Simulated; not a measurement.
# GdSi, PBE +U: a self-consistent calculation at fixed positions

Program: an electronic-structure code (development build), plane waves with its own PAW datasets. The cell is a known structure type with other elements put in, then strained and with its atoms displaced. It was generated, and needn't be a real material.

## Input

Lengths are in Å, energies in eV and positions fractional. Keys for the starting density, mixing and convergence are left out.

```yaml
crystal:
  lattice:
    - [-0.009771, 2.838714, 2.845536]
    - [2.838741, -0.002845, 2.83861]
    - [2.846763, 2.839811, -0.010868]
  atoms:
    - { symbol: Gd, position: [0.996397, 0.018679, 0.991109] }
    - { symbol: Si, position: [0.503949, 0.512005, 0.496131] }
kpoints:
  mp_grid: { grid: [6, 6, 6], shift: [0.5, 0.5, 0.5] }
magnetization:
  spin_polarized: true
scf:
  occupations: { method: fermi_dirac }
hamiltonian:
  pseudopotentials: { kind: paw }
  xc: pbe
  hubbard:
    projectors: all-electron-ortho-atomic
    sites: [{ species: Gd, l: f, u_eff: 5.66 }]
basis:
  ecutwfc: 420
```

## Result

- Free energy: -9968.6797 eV per cell, -4984.3399 eV per atom (its zero depends on the PAW datasets)
- Energy extrapolated to zero smearing: -9968.6493 eV per cell
- Valence electrons: 22
- k-points at the start of the run: 108
- Spin: collinear
- Total spin moment of the cell: about 7.3 μB

Electrons near each atom are the smooth valence density's integral over a sphere (radii in Å: Gd 1.40, Si 1.40). The spheres may overlap, only waves up to 11 Å⁻¹ are summed, and the values aren't ionic charges. The spin moments are the program's own, from other spheres that don't overlap.

| Atom | Electrons | Spin moment, μB |
|---|---|---|
| Gd 1 | 15.82 | 7.05 |
| Si 2 | 3.36 | 0.05 |

Eigenvalues of the Hubbard occupation matrices (spin up; spin down):

- Gd 1 4f: 1.00 1.00 1.00 1.00 1.00 1.00 1.00; 0.00 0.00 0.00 0.00 0.00 0.00 0.00

Long-wave Fourier components of the smooth valence density, as its integral over the cell times exp(-iG·r), in electrons:

| h k l | d, Å | Re | Im |
|---|---|---|---|
| 0 0 1 | 3.293 | 9.79 | 0.59 |
| 1 0 0 | 3.291 | 9.79 | 0.29 |
| 0 1 0 | 3.281 | 9.71 | -1.21 |
| 1 1 1 | 3.276 | 9.76 | -0.33 |
| 0 1 1 | 2.848 | 10.8 | -0.65 |
| 1 1 0 | 2.848 | 10.7 | -1.03 |
| 1 0 1 | 2.841 | 10.7 | 0.76 |
| 1 0 -1 | 2.020 | 6.61 | -0.22 |
| 0 1 -1 | 2.013 | 6.48 | -1.13 |
| 1 -1 0 | 2.012 | 6.51 | 0.91 |
| 1 1 2 | 2.010 | 6.57 | 0.11 |
| 2 1 1 | 2.010 | 6.56 | -0.11 |
| 1 2 1 | 2.007 | 6.47 | -1.02 |
| 1 1 -1 | 1.720 | 5.07 | -0.77 |

This state isn't known to be the ground state.
